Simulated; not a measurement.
# PrSi2Fe2, PBE +U: a self-consistent calculation at fixed positions

Program: an electronic-structure code (development build), plane waves with its own PAW datasets. The cell is strained, with displaced atoms. It was generated, and needn't be a real material.

## Input

Lengths are in Å, energies in eV and positions fractional. Keys for the starting density, mixing and convergence are left out.

```yaml
crystal:
  lattice:
    - [0.070872, 3.84352, 0.087065]
    - [3.926685, 0.070872, 0.013933]
    - [1.981408, 1.848651, -4.724529]
  atoms:
    - { symbol: Pr, position: [0.991255, 0.020408, 0.998197] }
    - { symbol: Si, position: [0.431641, 0.396337, 0.246246] }
    - { symbol: Si, position: [0.643281, 0.643189, 0.697845] }
    - { symbol: Fe, position: [0.784038, 0.275983, 0.475199] }
    - { symbol: Fe, position: [0.235763, 0.711742, 0.517055] }
kpoints:
  mp_grid: { grid: [5, 5, 4], shift: [0.5, 0.5, 0.0] }
magnetization:
  spin_polarized: true
scf:
  occupations: { method: fermi_dirac }
hamiltonian:
  pseudopotentials: { kind: paw }
  xc: pbe
  hubbard:
    projectors: all-electron-ortho-atomic
    sites: [{ species: Fe, l: d, u_eff: 4.16 }]
basis:
  ecutwfc: 420
```

## Result

- Free energy: -17162.1978 eV per cell, -3432.4396 eV per atom (its zero depends on the PAW datasets)
- Energy extrapolated to zero smearing: -17162.0913 eV per cell
- Valence electrons: 53
- k-points at the start of the run: 51
- Spin: collinear
- Total spin moment of the cell: about 2.5 μB

Electrons near each atom are the smooth valence density's integral over a sphere (radii in Å: Pr 1.40, Si 1.40, Fe 1.40). The spheres may overlap, only waves up to 11 Å⁻¹ are summed, and the values aren't ionic charges. The spin moments are the program's own, from other spheres that don't overlap.

| Atom | Electrons | Spin moment, μB |
|---|---|---|
| Pr 1 | 10.61 | 1.80 |
| Si 2 | 4.14 | -0.01 |
| Si 3 | 4.37 | 0.00 |
| Fe 4 | 16.43 | 2.08 |
| Fe 5 | 16.51 | -1.63 |

Long-wave Fourier components of the smooth valence density, as its integral over the cell times exp(-iG·r), in electrons:

| h k l | d, Å | Re | Im |
|---|---|---|---|
| 0 0 1 | 4.771 | -19.2 | -0.72 |
| 0 1 0 | 3.637 | -0.51 | -0.75 |
| 0 1 1 | 3.622 | 6.86 | -0.91 |
| 1 0 0 | 3.618 | 8.32 | 0.78 |
| 1 0 1 | 3.507 | 4.85 | 0.64 |
| 1 1 1 | 2.795 | -14.8 | -0.68 |
| 1 -1 0 | 2.696 | -15.3 | 2.83 |
| 1 0 -1 | 2.506 | -0.83 | 0.32 |
| 0 1 -1 | 2.478 | 11.5 | -0.75 |
| 0 1 2 | 2.464 | 6.14 | -0.07 |
| 1 1 0 | 2.452 | 22.9 | -0.77 |
| 1 0 2 | 2.397 | 2.37 | 0.37 |
| 0 0 2 | 2.386 | 21.8 | 0.65 |
| 1 -1 -1 | 2.375 | 22.9 | -1.83 |

This state isn't known to be the ground state. An open f shell has many self-consistent states, and a run often ends in a higher one.
